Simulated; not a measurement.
# F6C4Al2, a composed functional: a self-consistent calculation at fixed positions

Program: an electronic-structure code (development build), plane waves with its own PAW datasets. The cell is a known structure type with other elements put in, then strained and with its atoms displaced. It was generated, and needn't be a real material.

## Input

Lengths are in Å, energies in eV and positions fractional. Keys for the starting density, mixing and convergence are left out.

```yaml
crystal:
  lattice:
    - [1.445404, 2.431696, 0.054208]
    - [-1.386825, 2.397875, 0.046666]
    - [0.045984, 0.35509, 17.362682]
  atoms:
    - { symbol: F, position: [0.989898, 0.993249, 0.997204] }
    - { symbol: F, position: [0.002862, 0.982847, 0.499128] }
    - { symbol: C, position: [0.348541, 0.325527, 0.573988] }
    - { symbol: C, position: [0.6231, 0.684764, 0.073496] }
    - { symbol: C, position: [0.316721, 0.350342, 0.928158] }
    - { symbol: C, position: [0.655866, 0.675238, 0.428991] }
    - { symbol: F, position: [0.294927, 0.351659, 0.131944] }
    - { symbol: F, position: [0.659976, 0.648463, 0.631263] }
    - { symbol: F, position: [0.357886, 0.32884, 0.370353] }
    - { symbol: F, position: [0.667272, 0.653875, 0.866601] }
    - { symbol: Al, position: [0.013561, 0.006296, 0.244103] }
    - { symbol: Al, position: [0.990886, 0.983755, 0.747672] }
kpoints:
  mp_grid: { grid: [7, 7, 1], shift: [0.0, 0.0, 0.5] }
magnetization:
  spin_polarized: false
scf:
  occupations: { method: fermi_dirac }
  lower_state_search: "off"
hamiltonian:
  pseudopotentials: { kind: paw }
  xc: { exchange: { slater: 0.3, pbe: 0.7 }, correlation: lyp }
basis:
  ecutwfc: 420
```

## Result

- Free energy: -6822.4945 eV per cell, -568.5412 eV per atom (its zero depends on the PAW datasets)
- Energy extrapolated to zero smearing: -6822.3896 eV per cell
- Valence electrons: 64
- k-points at the start of the run: 25
- Spin: not polarised

Electrons near each atom are the smooth valence density's integral over a sphere (radii in Å: F 0.96, C 1.06, Al 1.40). The spheres may overlap, only waves up to 11 Å⁻¹ are summed, and the values aren't ionic charges.

| Atom | Electrons |
|---|---|
| F 1 | 6.60 |
| F 2 | 6.61 |
| C 3 | 3.09 |
| C 4 | 3.09 |
| C 5 | 3.06 |
| C 6 | 3.08 |
| F 7 | 6.66 |
| F 8 | 6.65 |
| F 9 | 6.64 |
| F 10 | 6.64 |
| Al 11 | 1.94 |
| Al 12 | 1.93 |

Long-wave Fourier components of the smooth valence density, as its integral over the cell times exp(-iG·r), in electrons:

| h k l | d, Å | Re | Im |
|---|---|---|---|
| 0 0 1 | 17.351 | -0.08 | 0.21 |
| 0 0 2 | 8.676 | 15.4 | -0.06 |
| 0 0 3 | 5.784 | -0.49 | -0.05 |
| 0 0 4 | 4.338 | -12.0 | 0.89 |
| 0 0 5 | 3.470 | 0.68 | -0.03 |
| 0 0 6 | 2.892 | 7.24 | 0.82 |
| 0 0 7 | 2.479 | 0.35 | 0.85 |
| 1 0 0 | 2.468 | -3.28 | -0.20 |
| 1 0 1 | 2.452 | -8.45 | -0.66 |
| 1 0 -1 | 2.435 | 10.9 | -0.17 |
| 0 1 0 | 2.417 | -4.15 | 0.57 |
| 1 1 0 | 2.413 | -2.00 | 0.25 |
| 1 1 1 | 2.403 | 9.01 | 0.27 |
| 0 1 1 | 2.400 | -9.23 | -0.24 |

This state isn't known to be the ground state.
